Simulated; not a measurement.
# In2Co3S2, a composed functional: a self-consistent calculation at fixed positions

Program: an electronic-structure code (development build), plane waves with its own PAW datasets. The cell is disordered. It was generated, and needn't be a real material.

## Input

Lengths are in Å, energies in eV and positions fractional. Keys for the starting density, mixing and convergence are left out.

```yaml
crystal:
  lattice:
    - [5.565451, 0.051336, 1.155508]
    - [0.159854, 4.581778, -0.204409]
    - [0.056865, -0.454643, 4.990292]
  atoms:
    - { symbol: In, position: [0.872995, 0.122389, 0.547433] }
    - { symbol: Co, position: [0.5664, 0.616906, 0.7806] }
    - { symbol: Co, position: [0.730156, 0.634387, 0.243786] }
    - { symbol: Co, position: [0.08448, 0.161678, 0.001249] }
    - { symbol: S, position: [0.449382, 0.201377, 0.422694] }
    - { symbol: S, position: [0.042639, 0.63423, 0.801835] }
    - { symbol: In, position: [0.235402, 0.660326, 0.279939] }
kpoints:
  mp_grid: { grid: [3, 4, 4], shift: [0.5, 0.0, 0.0] }
magnetization:
  spin_polarized: false
scf:
  occupations: { method: fermi_dirac }
  lower_state_search: "off"
hamiltonian:
  pseudopotentials: { kind: paw }
  xc: { exchange: r2scan, correlation: pbe }
basis:
  ecutwfc: 500
```

## Result

- Free energy: -28422.0274 eV per cell, -4060.2896 eV per atom (its zero depends on the PAW datasets)
- Energy extrapolated to zero smearing: -28421.8413 eV per cell
- Valence electrons: 89
- k-points at the start of the run: 26
- Spin: not polarised

Electrons near each atom are the smooth valence density's integral over a sphere (radii in Å: In 1.40, Co 1.39, S 1.32). The spheres may overlap, only waves up to 11 Å⁻¹ are summed, and the values aren't ionic charges.

| Atom | Electrons |
|---|---|
| In 1 | 11.45 |
| Co 2 | 16.21 |
| Co 3 | 16.30 |
| Co 4 | 16.26 |
| S 5 | 5.24 |
| S 6 | 5.37 |
| In 7 | 11.46 |

Long-wave Fourier components of the smooth valence density, as its integral over the cell times exp(-iG·r), in electrons:

| h k l | d, Å | Re | Im |
|---|---|---|---|
| 1 0 0 | 5.543 | 5.83 | 8.07 |
| 0 0 1 | 4.845 | 4.32 | -5.39 |
| 0 1 0 | 4.538 | -12.6 | 8.90 |
| 1 0 1 | 4.123 | 5.37 | -14.4 |
| 1 1 0 | 3.628 | 9.00 | -25.2 |
| 0 1 -1 | 3.582 | -8.00 | -4.33 |
| 1 -1 0 | 3.405 | 25.6 | 10.1 |
| 1 0 -1 | 3.306 | 8.44 | -3.34 |
| 1 -1 1 | 3.173 | 4.82 | 6.40 |
| 0 1 1 | 3.095 | 4.65 | 0.62 |
| 1 1 1 | 2.943 | -1.26 | -7.93 |
| 1 1 -1 | 2.866 | -10.8 | -26.0 |
| 2 0 0 | 2.771 | -0.92 | -16.6 |
| 2 0 1 | 2.671 | 11.4 | 6.73 |

This state isn't known to be the ground state.
